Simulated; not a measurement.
# Ag2La2Ge4, ωPBEh: a self-consistent calculation at fixed positions

Program: an electronic-structure code (development build), plane waves with its own PAW datasets. The cell is a known structure type with other elements put in, at an estimated volume. It was generated, and needn't be a real material.

## Input

Lengths are in Å, energies in eV and positions fractional. Keys for the starting density, mixing and convergence are left out.

```yaml
crystal:
  lattice:
    - [3.997892, 0.0, 0.0]
    - [0.0, 3.997892, 0.0]
    - [0.0, 0.0, 9.893383]
  atoms:
    - { symbol: Ag, position: [0.75, 0.25, 0.0] }
    - { symbol: Ag, position: [0.25, 0.75, 0.0] }
    - { symbol: La, position: [0.25, 0.25, 0.7651] }
    - { symbol: La, position: [0.75, 0.75, 0.2349] }
    - { symbol: Ge, position: [0.25, 0.25, 0.322] }
    - { symbol: Ge, position: [0.75, 0.75, 0.678] }
    - { symbol: Ge, position: [0.75, 0.25, 0.5] }
    - { symbol: Ge, position: [0.25, 0.75, 0.5] }
kpoints:
  mp_grid: { grid: [3, 3, 1], shift: [0, 0, 0] }
magnetization:
  spin_polarized: false
scf:
  occupations: { method: cold, width: 0.1432 }
hamiltonian:
  pseudopotentials: { kind: paw }
  xc: wpbeh
basis:
  ecutwfc: 420
```

## Result

The hybrid ran on the mesh above. Its free energy and density were then corrected to a 5×5×2 mesh, by adding the change that a PBE run showed between the two meshes.

- Free energy: -44865.0983 eV per cell, -5608.1373 eV per atom (its zero depends on the PAW datasets)
- Valence electrons: 116
- k-points at the start of the run: 3
- Spin: not polarised

Electrons near each atom are the smooth valence density's integral over a sphere (radii in Å: Ag 1.40, La 1.40, Ge 1.40). The spheres may overlap, only waves up to 11 Å⁻¹ are summed, and the values aren't ionic charges.

| Atom | Electrons |
|---|---|
| Ag 1 | 18.18 |
| Ag 2 | 18.18 |
| La 3 | 8.31 |
| La 4 | 8.31 |
| Ge 5 | 13.14 |
| Ge 6 | 13.14 |
| Ge 7 | 13.04 |
| Ge 8 | 13.04 |

Long-wave Fourier components of the smooth valence density, as its integral over the cell times exp(-iG·r), in electrons:

| h k l | d, Å | Re | Im |
|---|---|---|---|
| 0 0 1 | 9.893 | -0.20 | 0.00 |
| 0 0 2 | 4.947 | 27.1 | 0.00 |
| 0 1 1 | 3.707 | -8.63 | 0.00 |
| 0 1 -1 | 3.707 | 8.63 | 0.00 |
| 1 0 1 | 3.707 | -8.63 | 0.00 |
| 1 0 -1 | 3.707 | 8.63 | 0.00 |
| 0 0 3 | 3.298 | 24.2 | 0.00 |
| 0 1 2 | 3.109 | 17.0 | 0.00 |
| 0 1 -2 | 3.109 | -17.0 | 0.00 |
| 1 0 2 | 3.109 | 17.0 | 0.00 |
| 1 0 -2 | 3.109 | -17.0 | 0.00 |
| 1 1 0 | 2.827 | 17.1 | 0.00 |
| 1 -1 0 | 2.827 | -17.1 | 0.00 |
| 1 1 1 | 2.718 | 12.4 | 0.00 |

This state isn't known to be the ground state.
